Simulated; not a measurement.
# Hg2La2Cs2Se6, r2SCAN: a self-consistent calculation at fixed positions

Program: an electronic-structure code (development build), plane waves with its own PAW datasets. The cell is a slab in vacuum. It was generated, and needn't be a real material.

## Input

Lengths are in Å, energies in eV and positions fractional. Keys for the starting density, mixing and convergence are left out.

```yaml
crystal:
  lattice:
    - [8.023829, 0.0, 0.0]
    - [0.041034, 11.160483, 0.0]
    - [0.0, 0.0, 20.54299946]
  atoms:
    - { symbol: Hg, position: [0.204384, 0.76987, 0.51742503] }
    - { symbol: Hg, position: [0.042296, 0.266003, 0.54653744] }
    - { symbol: La, position: [0.029732, 0.991398, 0.43340763] }
    - { symbol: La, position: [0.011461, 0.486501, 0.41376626] }
    - { symbol: Cs, position: [0.627912, 0.766037, 0.58623374] }
    - { symbol: Cs, position: [0.550519, 0.251813, 0.4808369] }
    - { symbol: Se, position: [0.344626, 0.94983, 0.50296367] }
    - { symbol: Se, position: [0.881567, 0.441973, 0.55684862] }
    - { symbol: Se, position: [0.82949, 0.070773, 0.54800605] }
    - { symbol: Se, position: [0.32032, 0.540709, 0.50401791] }
    - { symbol: Se, position: [0.892812, 0.751414, 0.44328327] }
    - { symbol: Se, position: [0.137761, 0.238101, 0.41628422] }
kpoints:
  mp_grid: { grid: [3, 2, 1], shift: [0.0, 0.0, 0.0] }
magnetization:
  spin_polarized: false
scf:
  occupations: { method: fermi_dirac }
  lower_state_search: "off"
hamiltonian:
  pseudopotentials: { kind: paw }
  xc: r2scan
efield:
  axis: 3
  dipole_correction: true
  amplitude: -0.103
basis:
  ecutwfc: 500
```

## Result

- Free energy: -84436.3964 eV per cell, -7036.3664 eV per atom (its zero depends on the PAW datasets)
- Energy extrapolated to zero smearing: -84436.3949 eV per cell
- Valence electrons: 176
- k-points at the start of the run: 4
- Spin: not polarised

Electrons near each atom are the smooth valence density's integral over a sphere (radii in Å: Hg 1.40, La 1.40, Cs 1.40, Se 1.40). The spheres may overlap, only waves up to 11 Å⁻¹ are summed, and the values aren't ionic charges.

| Atom | Electrons |
|---|---|
| Hg 1 | 18.64 |
| Hg 2 | 18.60 |
| La 3 | 8.15 |
| La 4 | 8.08 |
| Cs 5 | 6.67 |
| Cs 6 | 6.70 |
| Se 7 | 15.15 |
| Se 8 | 15.06 |
| Se 9 | 14.96 |
| Se 10 | 14.89 |
| Se 11 | 15.00 |
| Se 12 | 15.07 |

Long-wave Fourier components of the smooth valence density, as its integral over the cell times exp(-iG·r), in electrons:

| h k l | d, Å | Re | Im |
|---|---|---|---|
| 0 0 1 | 20.543 | -164 | -0.85 |
| 0 1 0 | 11.161 | 1.82 | -3.90 |
| 0 0 2 | 10.271 | 133 | -0.82 |
| 0 1 1 | 9.807 | -2.61 | 1.75 |
| 0 1 -1 | 9.807 | -2.11 | 2.87 |
| 1 0 0 | 8.024 | 54.1 | -22.2 |
| 0 1 2 | 7.558 | 2.14 | 3.48 |
| 0 1 -2 | 7.558 | 5.20 | 0.59 |
| 1 0 1 | 7.474 | -58.0 | 15.2 |
| 1 0 -1 | 7.474 | -38.8 | 29.7 |
| 0 0 3 | 6.848 | -90.4 | 6.16 |
| 1 1 0 | 6.526 | -0.72 | -18.9 |
| 1 -1 0 | 6.503 | -11.6 | 20.6 |
| 1 0 2 | 6.323 | 48.8 | -12.9 |

This state isn't known to be the ground state.
